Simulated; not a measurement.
# Sr4Mo2Mg2O12, LDA: a self-consistent calculation at fixed positions

Program: an electronic-structure code (development build), plane waves with its own PAW datasets. The cell is strained, with displaced atoms. It was generated, and needn't be a real material.

## Input

Lengths are in Å, energies in eV and positions fractional. Keys for the starting density, mixing and convergence are left out.

```yaml
crystal:
  lattice:
    - [-2.86241, 8.602235, 4.243026]
    - [5.52726, -0.040447, -0.057026]
    - [2.782258, 2.64785, -3.838703]
  atoms:
    - { symbol: Sr, position: [0.124214, 0.722694, 0.61184] }
    - { symbol: Sr, position: [0.637005, 0.72679, 0.124274] }
    - { symbol: Sr, position: [0.378442, 0.27565, 0.869035] }
    - { symbol: Sr, position: [0.880043, 0.266513, 0.347305] }
    - { symbol: Mo, position: [0.992009, 0.00269, 0.033583] }
    - { symbol: Mo, position: [0.513582, 0.993575, 0.503544] }
    - { symbol: Mg, position: [0.259298, 0.482483, 0.266092] }
    - { symbol: Mg, position: [0.763997, 0.473011, 0.762416] }
    - { symbol: O, position: [0.123306, 0.243402, 0.646786] }
    - { symbol: O, position: [0.633361, 0.21961, 0.136997] }
    - { symbol: O, position: [0.377099, 0.761275, 0.845526] }
    - { symbol: O, position: [0.873357, 0.778075, 0.349492] }
    - { symbol: O, position: [0.108065, 0.264644, 0.09608] }
    - { symbol: O, position: [0.604489, 0.265061, 0.618209] }
    - { symbol: O, position: [0.394577, 0.767374, 0.375625] }
    - { symbol: O, position: [0.903045, 0.749816, 0.884676] }
    - { symbol: O, position: [0.126775, 0.779706, 0.136124] }
    - { symbol: O, position: [0.666355, 0.77309, 0.638968] }
    - { symbol: O, position: [0.36117, 0.212177, 0.390619] }
    - { symbol: O, position: [0.867285, 0.223573, 0.911508] }
kpoints:
  mp_grid: { grid: [2, 4, 4], shift: [0.5, 0.5, 0.5] }
magnetization:
  spin_polarized: false
scf:
  occupations: { method: gaussian, width: 0.0153 }
hamiltonian:
  pseudopotentials: { kind: paw }
  xc: lda
basis:
  ecutwfc: 420
```

## Result

- Free energy: -33950.8548 eV per cell, -1697.5427 eV per atom (its zero depends on the PAW datasets)
- Energy extrapolated to zero smearing: -33950.8548 eV per cell
- Valence electrons: 160
- k-points at the start of the run: 16
- Spin: not polarised

Electrons near each atom are the smooth valence density's integral over a sphere (radii in Å: Sr 1.40, Mo 1.40, Mg 1.40, O 0.95). The spheres may overlap, only waves up to 11 Å⁻¹ are summed, and the values aren't ionic charges.

| Atom | Electrons |
|---|---|
| Sr 1 | 8.11 |
| Sr 2 | 8.08 |
| Sr 3 | 8.05 |
| Sr 4 | 8.12 |
| Mo 5 | 14.61 |
| Mo 6 | 13.64 |
| Mg 7 | 9.88 |
| Mg 8 | 10.41 |
| O 9 | 5.68 |
| O 10 | 5.71 |
| O 11 | 5.69 |
| O 12 | 5.88 |
| O 13 | 5.83 |
| O 14 | 5.72 |
| O 15 | 5.73 |
| O 16 | 5.70 |
| O 17 | 5.68 |
| O 18 | 5.64 |
| O 19 | 5.67 |
| O 20 | 5.82 |

Long-wave Fourier components of the smooth valence density, as its integral over the cell times exp(-iG·r), in electrons:

| h k l | d, Å | Re | Im |
|---|---|---|---|
| 1 0 0 | 9.445 | 2.56 | 2.82 |
| 2 0 0 | 4.723 | 4.86 | 2.12 |
| 0 1 1 | 4.683 | 0.00 | -6.63 |
| 1 -1 0 | 4.681 | 0.08 | 1.81 |
| 0 0 1 | 4.596 | 1.22 | -2.63 |
| 1 -1 -1 | 4.552 | 6.07 | 3.38 |
| 0 1 0 | 4.470 | 6.10 | -2.04 |
| 1 0 1 | 4.408 | 10.9 | 0.64 |
| 2 -1 0 | 3.965 | 29.3 | -1.34 |
| 1 1 1 | 3.912 | 30.4 | -5.38 |
| 1 0 -1 | 3.903 | 30.5 | 6.22 |
| 2 -1 -1 | 3.693 | -0.42 | -1.19 |
| 1 1 0 | 3.606 | -1.14 | 2.14 |
| 2 0 1 | 3.581 | 2.27 | 1.28 |

This state isn't known to be the ground state.
